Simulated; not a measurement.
# IrK2Cl6, a composed functional: a self-consistent calculation at fixed positions

Program: an electronic-structure code (development build), plane waves with its own PAW datasets. The cell is a known structure type with other elements put in, at an estimated volume. It was generated, and needn't be a real material.

## Input

Lengths are in Å, energies in eV and positions fractional. Keys for the starting density, mixing and convergence are left out.

```yaml
crystal:
  lattice:
    - [0.0, 4.97765271, 4.97765271]
    - [4.97765271, 0.0, 4.97765271]
    - [4.97765271, 4.97765271, 0.0]
  atoms:
    - { symbol: Ir, position: [0.0, 0.0, 0.0] }
    - { symbol: K, position: [0.25, 0.25, 0.25] }
    - { symbol: K, position: [0.75, 0.75, 0.75] }
    - { symbol: Cl, position: [0.76, 0.24, 0.24] }
    - { symbol: Cl, position: [0.24, 0.76, 0.24] }
    - { symbol: Cl, position: [0.24, 0.76, 0.76] }
    - { symbol: Cl, position: [0.76, 0.24, 0.76] }
    - { symbol: Cl, position: [0.24, 0.24, 0.76] }
    - { symbol: Cl, position: [0.76, 0.76, 0.24] }
kpoints:
  mp_grid: { grid: [3, 3, 3], shift: [0.0, 0.0, 0.0] }
magnetization:
  spin_polarized: false
scf:
  occupations: { method: fermi_dirac }
  lower_state_search: "off"
hamiltonian:
  pseudopotentials: { kind: paw }
  xc: { exchange: { b88: 0.29, pbe: 0.71 }, correlation: lyp }
basis:
  ecutwfc: 420
```

## Result

- Free energy: -21515.9413 eV per cell, -2390.6601 eV per atom (its zero depends on the PAW datasets)
- Energy extrapolated to zero smearing: -21515.8315 eV per cell
- Valence electrons: 77
- k-points at the start of the run: 4
- Spin: not polarised

Electrons near each atom are the smooth valence density's integral over a sphere (radii in Å: Ir 1.40, K 1.40, Cl 1.28). The spheres may overlap, only waves up to 11 Å⁻¹ are summed, and the values aren't ionic charges.

| Atom | Electrons |
|---|---|
| Ir 1 | 15.84 |
| K 2 | 7.78 |
| K 3 | 7.78 |
| Cl 4 | 6.20 |
| Cl 5 | 6.20 |
| Cl 6 | 6.20 |
| Cl 7 | 6.20 |
| Cl 8 | 6.20 |
| Cl 9 | 6.20 |

Long-wave Fourier components of the smooth valence density, as its integral over the cell times exp(-iG·r), in electrons:

| h k l | d, Å | Re | Im |
|---|---|---|---|
| 0 0 1 | 5.748 | 16.5 | 0.00 |
| 0 1 0 | 5.748 | 16.5 | 0.00 |
| 1 0 0 | 5.748 | 16.5 | 0.00 |
| 1 1 1 | 5.748 | 16.5 | 0.00 |
| 0 1 1 | 4.978 | 10.8 | 0.00 |
| 1 0 1 | 4.978 | 10.8 | 0.00 |
| 1 1 0 | 4.978 | 10.8 | 0.00 |
| 1 2 1 | 3.520 | 14.1 | 0.00 |
| 2 1 1 | 3.520 | 14.1 | 0.00 |
| 0 1 -1 | 3.520 | 14.1 | 0.00 |
| 1 0 -1 | 3.520 | 14.1 | 0.00 |
| 1 1 2 | 3.520 | 14.1 | 0.00 |
| 1 -1 0 | 3.520 | 14.1 | 0.00 |
| 0 1 2 | 3.002 | 9.39 | 0.00 |

This state isn't known to be the ground state.
